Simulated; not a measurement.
# PdLu2S3, r2SCAN with spin-orbit coupling: a self-consistent calculation at fixed positions

Program: an electronic-structure code (development build), plane waves with its own PAW datasets. The cell is a known structure type with other elements put in, at an estimated volume. It was generated, and needn't be a real material.

## Input

Lengths are in Å, energies in eV and positions fractional. Keys for the starting density, mixing and convergence are left out.

```yaml
crystal:
  lattice:
    - [0.0, 4.217878, 0.0]
    - [3.743364, 0.0, 0.0]
    - [1.871682, 2.108939, -6.800695]
  atoms:
    - { symbol: Pd, position: [0.5, 0.0, 0.0], spin: 1, spin_axis: [0.25423, 0.28646, -0.92375] }
    - { symbol: Lu, position: [0.14752, 0.64752, 0.70496] }
    - { symbol: Lu, position: [0.85248, 0.35248, 0.29504] }
    - { symbol: S, position: [0.34021, 0.84021, 0.31958] }
    - { symbol: S, position: [0.65979, 0.15979, 0.68042] }
    - { symbol: S, position: [0.0, 0.0, 0.0] }
kpoints:
  mp_grid: { grid: [5, 5, 3], shift: [0.0, 0.5, 0.5] }
magnetization:
  noncollinear: true
  spin_orbit: true
scf:
  occupations: { method: cold, width: 0.1207 }
hamiltonian:
  pseudopotentials: { kind: paw_fr }
  xc: r2scan
basis:
  ecutwfc: 500
```

## Result

- Free energy: -39140.2547 eV per cell, -6523.3758 eV per atom (its zero depends on the PAW datasets)
- Energy extrapolated to zero smearing: -39140.2525 eV per cell
- Valence electrons: 86
- k-points at the start of the run: 38
- Spin: spinor wavefunctions, with every site's spin moment under 0.01 μB

Electrons near each atom are the smooth valence density's integral over a sphere (radii in Å: Pd 1.40, Lu 1.40, S 1.32). The spheres may overlap, only waves up to 11 Å⁻¹ are summed, and the values aren't ionic charges.

| Atom | Electrons |
|---|---|
| Pd 1 | 18.29 |
| Lu 2 | 22.87 |
| Lu 3 | 22.87 |
| S 4 | 5.73 |
| S 5 | 5.73 |
| S 6 | 6.15 |

Long-wave Fourier components of the smooth valence density, as its integral over the cell times exp(-iG·r), in electrons:

| h k l | d, Å | Re | Im |
|---|---|---|---|
| 0 0 1 | 6.801 | 4.48 | 0.00 |
| 1 0 0 | 4.029 | 9.49 | 0.00 |
| 1 0 1 | 4.029 | 9.49 | 0.00 |
| 0 1 0 | 3.609 | -2.33 | 0.00 |
| 0 1 1 | 3.609 | -2.33 | 0.00 |
| 0 0 2 | 3.400 | -19.0 | 0.00 |
| 1 0 2 | 3.088 | -36.2 | 0.00 |
| 1 0 -1 | 3.088 | -36.2 | 0.00 |
| 0 1 2 | 2.887 | 40.2 | 0.00 |
| 0 1 -1 | 2.887 | 40.2 | 0.00 |
| 1 1 1 | 2.800 | -46.2 | 0.00 |
| 1 -1 0 | 2.800 | -46.2 | 0.00 |
| 1 1 0 | 2.589 | 2.24 | 0.00 |
| 1 1 2 | 2.589 | 2.25 | 0.00 |

This state isn't known to be the ground state.
